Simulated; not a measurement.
# ScO2H, r2SCAN: a self-consistent calculation at fixed positions

Program: an electronic-structure code (development build), plane waves with its own PAW datasets. The cell is a known structure type with other elements put in, then strained and with its atoms displaced. It was generated, and needn't be a real material.

## Input

Lengths are in Å, energies in eV and positions fractional. Keys for the starting density, mixing and convergence are left out.

```yaml
crystal:
  lattice:
    - [3.01843, 0.01779, 0.047121]
    - [-1.493808, 2.66575, -0.057055]
    - [-1.430586, 0.82233, 4.796556]
  atoms:
    - { symbol: Sc, position: [0.006864, 0.992404, 0.99415] }
    - { symbol: O, position: [0.419705, 0.592551, 0.212263] }
    - { symbol: O, position: [0.59166, 0.382774, 0.787953] }
    - { symbol: H, position: [0.530591, 0.482407, 0.517778] }
kpoints:
  mp_grid: { grid: [7, 7, 4], shift: [0.0, 0.0, 0.5] }
magnetization:
  spin_polarized: false
scf:
  occupations: { method: fermi_dirac, width: 0.0358 }
  lower_state_search: "off"
hamiltonian:
  pseudopotentials: { kind: paw }
  xc: r2scan
basis:
  ecutwfc: 500
```

## Result

- Free energy: -3298.6055 eV per cell, -824.6514 eV per atom (its zero depends on the PAW datasets)
- Energy extrapolated to zero smearing: -3298.6055 eV per cell
- Valence electrons: 24
- k-points at the start of the run: 98
- Spin: not polarised

Electrons near each atom are the smooth valence density's integral over a sphere (radii in Å: Sc 1.40, O 0.95, H 0.66). The spheres may overlap, only waves up to 11 Å⁻¹ are summed, and the values aren't ionic charges.

| Atom | Electrons |
|---|---|
| Sc 1 | 10.47 |
| O 2 | 5.80 |
| O 3 | 5.86 |
| H 4 | 0.55 |

Long-wave Fourier components of the smooth valence density, as its integral over the cell times exp(-iG·r), in electrons:

| h k l | d, Å | Re | Im |
|---|---|---|---|
| 0 0 1 | 4.828 | 10.3 | 0.34 |
| 0 1 0 | 2.641 | -1.36 | -0.28 |
| 1 0 0 | 2.606 | -1.91 | 0.08 |
| 1 -1 -1 | 2.555 | -1.56 | 0.12 |
| 1 -1 0 | 2.490 | 8.49 | -0.92 |
| 0 1 1 | 2.488 | 8.89 | 0.70 |
| 1 0 -1 | 2.470 | 7.94 | -0.52 |
| 0 0 2 | 2.414 | -1.30 | 0.32 |
| 0 1 -1 | 2.178 | -0.47 | -0.28 |
| 1 0 1 | 2.149 | 0.06 | 0.04 |
| 1 -1 -2 | 2.081 | -0.27 | -0.17 |
| 1 -1 1 | 1.980 | 9.81 | -0.77 |
| 0 1 2 | 1.941 | 9.45 | 0.98 |
| 1 0 -2 | 1.938 | 9.52 | -0.69 |

This state isn't known to be the ground state.
